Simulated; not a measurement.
# Pd4Ca2, r2SCANh: a self-consistent calculation at fixed positions

Program: an electronic-structure code (development build), plane waves with its own PAW datasets. The cell is strained, with displaced atoms. It was generated, and needn't be a real material.

## Input

Lengths are in Å, energies in eV and positions fractional. Keys for the starting density, mixing and convergence are left out.

```yaml
crystal:
  lattice:
    - [-2.122485, 6.257574, 4.852357]
    - [4.228475, -0.008796, 0.004249]
    - [2.104893, 2.110571, -4.891754]
  atoms:
    - { symbol: Pd, position: [0.381112, 0.247392, 0.88372] }
    - { symbol: Pd, position: [0.899698, 0.267235, 0.369898] }
    - { symbol: Pd, position: [0.117703, 0.770732, 0.621839] }
    - { symbol: Pd, position: [0.617068, 0.757375, 0.117656] }
    - { symbol: Ca, position: [9.3e-05, 0.988319, 0.993068] }
    - { symbol: Ca, position: [0.494939, 0.974606, 0.504452] }
kpoints:
  mp_grid: { grid: [2, 3, 2], shift: [0, 0, 0] }
magnetization:
  spin_polarized: false
scf:
  occupations: { method: fermi_dirac }
hamiltonian:
  pseudopotentials: { kind: paw }
  xc: r2scanh
basis:
  ecutwfc: 500
```

## Result

The hybrid ran on the mesh above. Its free energy and density were then corrected to a 3×5×4 mesh, by adding the change that an r2SCAN run showed between the two meshes.

- Free energy: -31584.8006 eV per cell, -5264.1334 eV per atom (its zero depends on the PAW datasets)
- Valence electrons: 92
- k-points at the start of the run: 8
- Spin: not polarised

Electrons near each atom are the smooth valence density's integral over a sphere (radii in Å: Pd 1.40, Ca 1.40). The spheres may overlap, only waves up to 11 Å⁻¹ are summed, and the values aren't ionic charges.

| Atom | Electrons |
|---|---|
| Pd 1 | 17.11 |
| Pd 2 | 17.11 |
| Pd 3 | 17.13 |
| Pd 4 | 17.10 |
| Ca 5 | 8.29 |
| Ca 6 | 8.27 |

Long-wave Fourier components of the smooth valence density, as the integral over the cell of the density times exp(-iG·r), in electrons:

| h k l | d, Å | Re | Im |
|---|---|---|---|
| 1 0 0 | 7.666 | 1.22 | -1.86 |
| 0 0 1 | 5.163 | 1.25 | -0.12 |
| 1 0 -1 | 4.884 | -45.8 | 2.27 |
| 0 1 0 | 3.883 | 14.3 | 1.49 |
| 1 -1 -1 | 3.878 | 9.23 | -1.58 |
| 1 0 1 | 3.859 | 8.01 | 0.38 |
| 2 0 0 | 3.833 | 21.0 | -0.16 |
| 1 -1 0 | 3.716 | 0.82 | -0.38 |
| 0 1 1 | 3.701 | -0.60 | 1.36 |
| 2 0 -1 | 3.527 | -2.50 | 2.40 |
| 2 -1 -1 | 3.261 | -3.00 | -1.03 |
| 1 1 0 | 3.258 | -1.57 | -3.31 |
| 2 -1 0 | 2.980 | -34.7 | -1.80 |
| 1 1 1 | 2.968 | -34.9 | 5.29 |

This state isn't known to be the ground state.
